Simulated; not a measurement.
# CuF3, PBE: a self-consistent calculation at fixed positions

Program: an electronic-structure code (development build), plane waves with its own PAW datasets. The cell is a known structure type with other elements put in, at an estimated volume. It was generated, and needn't be a real material.

## Input

Lengths are in Å, energies in eV and positions fractional. Keys for the starting density, mixing and convergence are left out.

```yaml
crystal:
  lattice:
    - [3.72298151, 0.0, 0.0]
    - [0.0, 3.72298151, 0.0]
    - [0.0, 0.0, 3.72298151]
  atoms:
    - { symbol: Cu, position: [0.0, 0.0, 0.0], spin: 2.0 }
    - { symbol: F, position: [0.5, 0.0, 0.0] }
    - { symbol: F, position: [0.0, 0.5, 0.0] }
    - { symbol: F, position: [0.0, 0.0, 0.5] }
kpoints:
  mp_grid: { grid: [5, 5, 5], shift: [0.5, 0.5, 0.5] }
magnetization:
  spin_polarized: true
scf:
  occupations: { method: fermi_dirac }
hamiltonian:
  pseudopotentials: { kind: paw }
  xc: pbe
basis:
  ecutwfc: 420
```

## Result

- Free energy: -9047.2238 eV per cell, -2261.8059 eV per atom (its zero depends on the PAW datasets)
- Energy extrapolated to zero smearing: -9047.2094 eV per cell
- Valence electrons: 40
- k-points at the start of the run: 10
- Spin: collinear, with every site's spin moment under 0.01 μB

Electrons near each atom are the smooth valence density's integral over a sphere (radii in Å: Cu 1.40, F 0.96). The spheres may overlap, only waves up to 11 Å⁻¹ are summed, and the values aren't ionic charges.

| Atom | Electrons |
|---|---|
| Cu 1 | 19.84 |
| F 2 | 6.69 |
| F 3 | 6.69 |
| F 4 | 6.69 |

Long-wave Fourier components of the smooth valence density, as its integral over the cell times exp(-iG·r), in electrons:

| h k l | d, Å | Re | Im |
|---|---|---|---|
| 0 0 1 | 3.723 | 21.3 | 0.00 |
| 0 1 0 | 3.723 | 21.3 | 0.00 |
| 1 0 0 | 3.723 | 21.3 | 0.00 |
| 0 1 1 | 2.632 | 8.33 | 0.00 |
| 0 1 -1 | 2.632 | 8.33 | 0.00 |
| 1 0 1 | 2.632 | 8.33 | 0.00 |
| 1 0 -1 | 2.632 | 8.33 | 0.00 |
| 1 1 0 | 2.632 | 8.33 | 0.00 |
| 1 -1 0 | 2.632 | 8.33 | 0.00 |
| 1 1 1 | 2.150 | -0.88 | 0.00 |
| 1 1 -1 | 2.150 | -0.88 | 0.00 |
| 1 -1 1 | 2.150 | -0.88 | 0.00 |
| 1 -1 -1 | 2.150 | -0.88 | 0.00 |
| 0 0 2 | 1.861 | 21.6 | 0.00 |

This state isn't known to be the ground state.
